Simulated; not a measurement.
# LaBi2O4I, PBE0: a self-consistent calculation at fixed positions

Program: an electronic-structure code (development build), plane waves with its own PAW datasets. The cell is strained, with displaced atoms. It was generated, and needn't be a real material.

## Input

Lengths are in Å, energies in eV and positions fractional. Keys for the starting density, mixing and convergence are left out.

```yaml
crystal:
  lattice:
    - [4.115942, 0.003226, 0.000427]
    - [0.003226, 4.105152, -0.009321]
    - [0.001031, -0.022495, 9.92471]
  atoms:
    - { symbol: La, position: [0.988012, 0.993499, 0.996695] }
    - { symbol: Bi, position: [0.497018, 0.494814, 0.73855] }
    - { symbol: Bi, position: [0.504214, 0.509193, 0.273209] }
    - { symbol: O, position: [0.500841, 0.016684, 0.850046] }
    - { symbol: O, position: [0.985712, 0.506936, 0.848519] }
    - { symbol: O, position: [0.531069, 0.99444, 0.154705] }
    - { symbol: O, position: [0.981541, 0.503031, 0.145523] }
    - { symbol: I, position: [0.998022, 0.014718, 0.482781] }
kpoints:
  mp_grid: { grid: [3, 3, 1], shift: [0, 0, 0] }
magnetization:
  spin_polarized: false
scf:
  occupations: { method: cold, width: 0.0249 }
hamiltonian:
  pseudopotentials: { kind: paw }
  xc: pbe0
basis:
  ecutwfc: 420
```

## Result

The hybrid ran on the mesh above. Its free energy and density were then corrected to a 5×5×2 mesh, by adding the change that a PBE run showed between the two meshes.

- Free energy: -40837.9865 eV per cell, -5104.7483 eV per atom (its zero depends on the PAW datasets)
- Valence electrons: 82
- k-points at the start of the run: 5
- Spin: not polarised

Electrons near each atom are the smooth valence density's integral over a sphere (radii in Å: La 1.40, Bi 1.40, O 0.95, I 1.40). The spheres may overlap, only waves up to 11 Å⁻¹ are summed, and the values aren't ionic charges.

| Atom | Electrons |
|---|---|
| La 1 | 8.12 |
| Bi 2 | 12.54 |
| Bi 3 | 12.49 |
| O 4 | 5.66 |
| O 5 | 5.66 |
| O 6 | 5.63 |
| O 7 | 5.63 |
| I 8 | 15.11 |

Long-wave Fourier components of the smooth valence density, as the integral over the cell of the density times exp(-iG·r), in electrons:

| h k l | d, Å | Re | Im |
|---|---|---|---|
| 0 0 1 | 9.925 | 4.62 | -1.45 |
| 0 0 2 | 4.962 | -8.28 | 4.82 |
| 1 0 0 | 4.116 | -1.32 | 2.83 |
| 0 1 0 | 4.105 | -1.42 | -0.71 |
| 1 0 1 | 3.802 | -2.64 | 0.36 |
| 1 0 -1 | 3.802 | -5.31 | 2.59 |
| 0 1 -1 | 3.800 | -5.55 | 2.73 |
| 0 1 1 | 3.787 | -3.17 | -0.23 |
| 0 0 3 | 3.308 | -18.6 | -3.94 |
| 0 1 -2 | 3.170 | 29.7 | -2.43 |
| 1 0 2 | 3.168 | 32.0 | 0.81 |
| 1 0 -2 | 3.168 | 30.3 | -1.21 |
| 0 1 2 | 3.156 | 30.8 | 0.47 |
| 1 1 0 | 2.909 | 10.9 | -0.01 |

This state isn't known to be the ground state.
